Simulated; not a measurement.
# Cr2K3NaF8, r2SCAN: a self-consistent calculation at fixed positions

Program: an electronic-structure code (development build), plane waves with its own PAW datasets. The cell is a known structure type with other elements put in, at an estimated volume. It was generated, and needn't be a real material.

## Input

Lengths are in Å, energies in eV and positions fractional. Keys for the starting density, mixing and convergence are left out.

```yaml
crystal:
  lattice:
    - [3.048289, 5.279791, 0.0]
    - [-3.048289, 5.279791, 0.0]
    - [0.0, 0.0, 7.828643]
  atoms:
    - { symbol: Cr, position: [0.3333, 0.3334, 0.27344] }
    - { symbol: Cr, position: [0.6667, 0.6666, 0.72656] }
    - { symbol: K, position: [0.3333, 0.3334, 0.8326] }
    - { symbol: K, position: [0.6667, 0.6666, 0.1674] }
    - { symbol: K, position: [0.0, 0.0, 0.5] }
    - { symbol: Na, position: [0.0, 0.0, 0.0] }
    - { symbol: F, position: [0.3333, 0.3334, 0.4877] }
    - { symbol: F, position: [0.6667, 0.6666, 0.5123] }
    - { symbol: F, position: [0.18136, 0.18134, 0.1972] }
    - { symbol: F, position: [0.6373, 0.18136, 0.1972] }
    - { symbol: F, position: [0.18134, 0.6373, 0.1972] }
    - { symbol: F, position: [0.3627, 0.81866, 0.8028] }
    - { symbol: F, position: [0.81866, 0.81864, 0.8028] }
    - { symbol: F, position: [0.81864, 0.3627, 0.8028] }
kpoints:
  mp_grid: { grid: [4, 4, 3], shift: [0.0, 0.0, 0.5] }
magnetization:
  spin_polarized: false
scf:
  occupations: { method: fermi_dirac }
  lower_state_search: "off"
hamiltonian:
  pseudopotentials: { kind: paw }
  xc: r2scan
basis:
  ecutwfc: 500
```

## Result

- Free energy: -19364.3136 eV per cell, -1383.1653 eV per atom (its zero depends on the PAW datasets)
- Energy extrapolated to zero smearing: -19364.1727 eV per cell
- Valence electrons: 120
- k-points at the start of the run: 17
- Spin: not polarised

Electrons near each atom are the smooth valence density's integral over a sphere (radii in Å: Cr 1.40, K 1.40, Na 1.40, F 0.96). The spheres may overlap, only waves up to 11 Å⁻¹ are summed, and the values aren't ionic charges.

| Atom | Electrons |
|---|---|
| Cr 1 | 16.26 |
| Cr 2 | 16.26 |
| K 3 | 7.81 |
| K 4 | 7.81 |
| K 5 | 7.78 |
| Na 6 | 8.24 |
| F 7 | 6.83 |
| F 8 | 6.83 |
| F 9 | 6.82 |
| F 10 | 6.82 |
| F 11 | 6.82 |
| F 12 | 6.82 |
| F 13 | 6.82 |
| F 14 | 6.82 |

Long-wave Fourier components of the smooth valence density, as its integral over the cell times exp(-iG·r), in electrons:

| h k l | d, Å | Re | Im |
|---|---|---|---|
| 0 0 1 | 7.829 | 4.22 | 0.00 |
| 0 1 0 | 5.280 | -8.20 | 0.00 |
| 1 0 0 | 5.280 | -8.17 | 0.00 |
| 1 1 0 | 5.280 | -8.17 | 0.00 |
| 0 1 1 | 4.377 | -16.4 | 0.00 |
| 0 1 -1 | 4.377 | 29.6 | 0.00 |
| 1 0 1 | 4.377 | -16.4 | 0.00 |
| 1 0 -1 | 4.377 | 29.6 | 0.00 |
| 1 1 1 | 4.377 | 29.6 | 0.00 |
| 1 1 -1 | 4.377 | -16.4 | 0.00 |
| 0 0 2 | 3.914 | -30.4 | 0.00 |
| 0 1 2 | 3.144 | 23.4 | 0.00 |
| 0 1 -2 | 3.144 | 9.85 | 0.00 |
| 1 0 2 | 3.144 | 23.4 | 0.00 |

This state isn't known to be the ground state.
